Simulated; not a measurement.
# Ca2O4H4, r2SCAN: a self-consistent calculation at fixed positions

Program: an electronic-structure code (development build), plane waves with its own PAW datasets. The cell is strained, with displaced atoms. It was generated, and needn't be a real material.

## Input

Lengths are in Å, energies in eV and positions fractional. Keys for the starting density, mixing and convergence are left out.

```yaml
crystal:
  lattice:
    - [0.20678, 6.230371, 0.115852]
    - [-3.584389, -0.11939, -0.051677]
    - [0.070604, 0.091385, 4.942113]
  atoms:
    - { symbol: Ca, position: [0.001024, 0.034475, 0.993696] }
    - { symbol: Ca, position: [0.498687, 0.51258, 0.992788] }
    - { symbol: O, position: [0.35089, 0.00656, 0.716381] }
    - { symbol: O, position: [0.844021, 0.489069, 0.742801] }
    - { symbol: O, position: [0.155261, 0.495727, 0.271888] }
    - { symbol: O, position: [0.664906, 0.022908, 0.270286] }
    - { symbol: H, position: [0.342298, 0.996712, 0.564947] }
    - { symbol: H, position: [0.821843, 0.531191, 0.562336] }
    - { symbol: H, position: [0.170434, 0.502372, 0.439675] }
    - { symbol: H, position: [0.68236, 0.009677, 0.443409] }
kpoints:
  mp_grid: { grid: [3, 5, 4], shift: [0.0, 0.0, 0.0] }
magnetization:
  spin_polarized: false
scf:
  occupations: { method: tetrahedron }
  lower_state_search: "off"
hamiltonian:
  pseudopotentials: { kind: paw }
  xc: r2scan
basis:
  ecutwfc: 500
```

## Result

- Free energy: -5987.7602 eV per cell, -598.7760 eV per atom (its zero depends on the PAW datasets)
- Valence electrons: 48
- k-points at the start of the run: 31
- Spin: not polarised

Electrons near each atom are the smooth valence density's integral over a sphere (radii in Å: Ca 1.40, O 0.95, H 0.66). The spheres may overlap, only waves up to 11 Å⁻¹ are summed, and the values aren't ionic charges.

| Atom | Electrons |
|---|---|
| Ca 1 | 8.45 |
| Ca 2 | 8.41 |
| O 3 | 6.08 |
| O 4 | 5.91 |
| O 5 | 5.99 |
| O 6 | 5.95 |
| H 7 | 1.83 |
| H 8 | 1.17 |
| H 9 | 1.47 |
| H 10 | 1.35 |

Long-wave Fourier components of the smooth valence density, as the integral over the cell of the density times exp(-iG·r), in electrons:

| h k l | d, Å | Re | Im |
|---|---|---|---|
| 1 0 0 | 6.217 | 0.06 | 0.28 |
| 0 0 1 | 4.938 | 9.57 | 0.63 |
| 1 0 1 | 3.936 | 0.48 | 0.07 |
| 1 0 -1 | 3.801 | 0.52 | 1.08 |
| 0 1 0 | 3.578 | -0.13 | -2.21 |
| 1 -1 0 | 3.193 | -0.49 | 1.72 |
| 2 0 0 | 3.108 | 3.21 | 0.44 |
| 1 1 0 | 3.016 | 0.52 | -1.17 |
| 0 1 -1 | 2.935 | -0.54 | -0.63 |
| 0 1 1 | 2.861 | -1.11 | -0.62 |
| 1 -1 1 | 2.734 | 26.9 | 1.95 |
| 2 0 1 | 2.674 | -4.23 | 1.16 |
| 1 -1 -1 | 2.631 | -2.12 | 1.07 |
| 2 0 -1 | 2.589 | 27.2 | -1.19 |

This state isn't known to be the ground state.
